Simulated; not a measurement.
# Ce2Ag2Ge2, r2SCAN: a self-consistent calculation at fixed positions

Program: an electronic-structure code (development build), plane waves with its own PAW datasets. The cell is strained, with displaced atoms. It was generated, and needn't be a real material.

## Input

Lengths are in Å, energies in eV and positions fractional. Keys for the starting density, mixing and convergence are left out.

```yaml
crystal:
  lattice:
    - [2.351539, 3.914024, -0.060585]
    - [-2.167126, 3.807553, -0.060451]
    - [-0.000228, -0.118576, 7.301151]
  atoms:
    - { symbol: Ce, position: [0.011751, 0.997561, 0.2515], spin: 1.0 }
    - { symbol: Ce, position: [0.992878, 0.997512, 0.75368], spin: 1.0 }
    - { symbol: Ag, position: [0.343411, 0.325097, 0.005425] }
    - { symbol: Ag, position: [0.668327, 0.66364, 0.507843] }
    - { symbol: Ge, position: [0.318599, 0.339198, 0.459666] }
    - { symbol: Ge, position: [0.667517, 0.664684, 0.954866] }
kpoints:
  mp_grid: { grid: [5, 5, 3], shift: [0.5, 0.5, 0.5] }
magnetization:
  spin_polarized: true
scf:
  occupations: { method: fermi_dirac }
hamiltonian:
  pseudopotentials: { kind: paw }
  xc: r2scan
basis:
  ecutwfc: 500
```

## Result

- Free energy: -36996.5278 eV per cell, -6166.0880 eV per atom (its zero depends on the PAW datasets)
- Energy extrapolated to zero smearing: -36996.4873 eV per cell
- Valence electrons: 90
- k-points at the start of the run: 38
- Spin: collinear
- Total spin moment of the cell: about 2.0 μB

Electrons near each atom are the smooth valence density's integral over a sphere (radii in Å: Ce 1.40, Ag 1.40, Ge 1.40). The spheres may overlap, only waves up to 11 Å⁻¹ are summed, and the values aren't ionic charges. The spin moments are the program's own, from other spheres that don't overlap.

| Atom | Electrons | Spin moment, μB |
|---|---|---|
| Ce 1 | 9.35 | 0.93 |
| Ce 2 | 9.36 | 0.93 |
| Ag 3 | 18.31 | 0.00 |
| Ag 4 | 18.32 | 0.00 |
| Ge 5 | 13.16 | -0.03 |
| Ge 6 | 13.17 | -0.03 |

Long-wave Fourier components of the smooth valence density, as its integral over the cell times exp(-iG·r), in electrons:

| h k l | d, Å | Re | Im |
|---|---|---|---|
| 0 0 1 | 7.298 | 0.04 | 0.65 |
| 1 0 0 | 3.979 | -12.4 | -0.08 |
| 1 1 0 | 3.856 | -13.0 | -0.34 |
| 0 1 0 | 3.818 | -12.9 | -0.17 |
| 0 0 2 | 3.649 | 34.8 | 9.12 |
| 1 0 -1 | 3.517 | 5.19 | -5.19 |
| 1 0 1 | 3.471 | -8.25 | -5.99 |
| 1 1 -1 | 3.455 | -4.44 | 6.93 |
| 0 1 -1 | 3.407 | 6.94 | -6.57 |
| 1 1 1 | 3.365 | 5.77 | 6.60 |
| 0 1 1 | 3.360 | -4.56 | -6.98 |
| 1 0 -2 | 2.711 | -26.9 | 3.02 |
| 1 1 -2 | 2.694 | -27.1 | 3.70 |
| 1 0 2 | 2.669 | -26.2 | -3.05 |

This state isn't known to be the ground state. An open f shell has many self-consistent states, and a run often ends in a higher one.
